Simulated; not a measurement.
# Rb2NaCrF6, a composed functional: a self-consistent calculation at fixed positions

Program: an electronic-structure code (development build), plane waves with its own PAW datasets. The cell matches entry 1532266 of the Crystallography Open Database, at 0.998 times its volume per atom.

## Input

Lengths are in Å, energies in eV and positions fractional. Keys for the starting density, mixing and convergence are left out.

```yaml
crystal:
  lattice:
    - [0.0, 4.206608, 4.206608]
    - [4.206608, 0.0, 4.206608]
    - [4.206608, 4.206608, 0.0]
  atoms:
    - { symbol: Rb, position: [0.25, 0.25, 0.25] }
    - { symbol: Rb, position: [0.75, 0.75, 0.75] }
    - { symbol: Na, position: [0.5, 0.5, 0.5] }
    - { symbol: Cr, position: [0.0, 0.0, 0.0] }
    - { symbol: F, position: [0.77, 0.23, 0.23] }
    - { symbol: F, position: [0.23, 0.77, 0.23] }
    - { symbol: F, position: [0.23, 0.77, 0.77] }
    - { symbol: F, position: [0.77, 0.23, 0.77] }
    - { symbol: F, position: [0.23, 0.23, 0.77] }
    - { symbol: F, position: [0.77, 0.77, 0.23] }
kpoints:
  mp_grid: { grid: [4, 4, 4], shift: [0.0, 0.0, 0.0] }
magnetization:
  spin_polarized: false
scf:
  occupations: { method: fermi_dirac }
  lower_state_search: "off"
hamiltonian:
  pseudopotentials: { kind: paw }
  xc:
    exchange: { pbe: { weight: 1.0, kappa: 0.909, mu: 0.2145 } }
    correlation: lda
basis:
  ecutwfc: 420
```

## Result

- Free energy: -16433.2279 eV per cell, -1643.3228 eV per atom (its zero depends on the PAW datasets)
- Energy extrapolated to zero smearing: -16433.0225 eV per cell
- Valence electrons: 83
- k-points at the start of the run: 8
- Spin: not polarised

Electrons near each atom are the smooth valence density's integral over a sphere (radii in Å: Rb 1.40, Na 1.40, Cr 1.40, F 0.96). The spheres may overlap, only waves up to 11 Å⁻¹ are summed, and the values aren't ionic charges.

| Atom | Electrons |
|---|---|
| Rb 1 | 7.48 |
| Rb 2 | 7.48 |
| Na 3 | 8.45 |
| Cr 4 | 14.13 |
| F 5 | 6.74 |
| F 6 | 6.74 |
| F 7 | 6.74 |
| F 8 | 6.74 |
| F 9 | 6.74 |
| F 10 | 6.74 |

Long-wave Fourier components of the smooth valence density, as its integral over the cell times exp(-iG·r), in electrons:

| h k l | d, Å | Re | Im |
|---|---|---|---|
| 0 0 1 | 4.857 | 8.65 | 0.00 |
| 0 1 0 | 4.857 | 8.65 | 0.00 |
| 1 0 0 | 4.857 | 8.65 | 0.00 |
| 1 1 1 | 4.857 | 8.65 | 0.00 |
| 0 1 1 | 4.207 | 19.7 | 0.00 |
| 1 0 1 | 4.207 | 19.7 | 0.00 |
| 1 1 0 | 4.207 | 19.7 | 0.00 |
| 0 1 -1 | 2.974 | 13.8 | 0.00 |
| 1 0 -1 | 2.974 | 13.8 | 0.00 |
| 1 1 2 | 2.974 | 13.8 | 0.00 |
| 1 2 1 | 2.974 | 13.8 | 0.00 |
| 1 -1 0 | 2.974 | 13.8 | 0.00 |
| 2 1 1 | 2.974 | 13.8 | 0.00 |
| 0 1 2 | 2.537 | 0.88 | 0.00 |

This state isn't known to be the ground state.
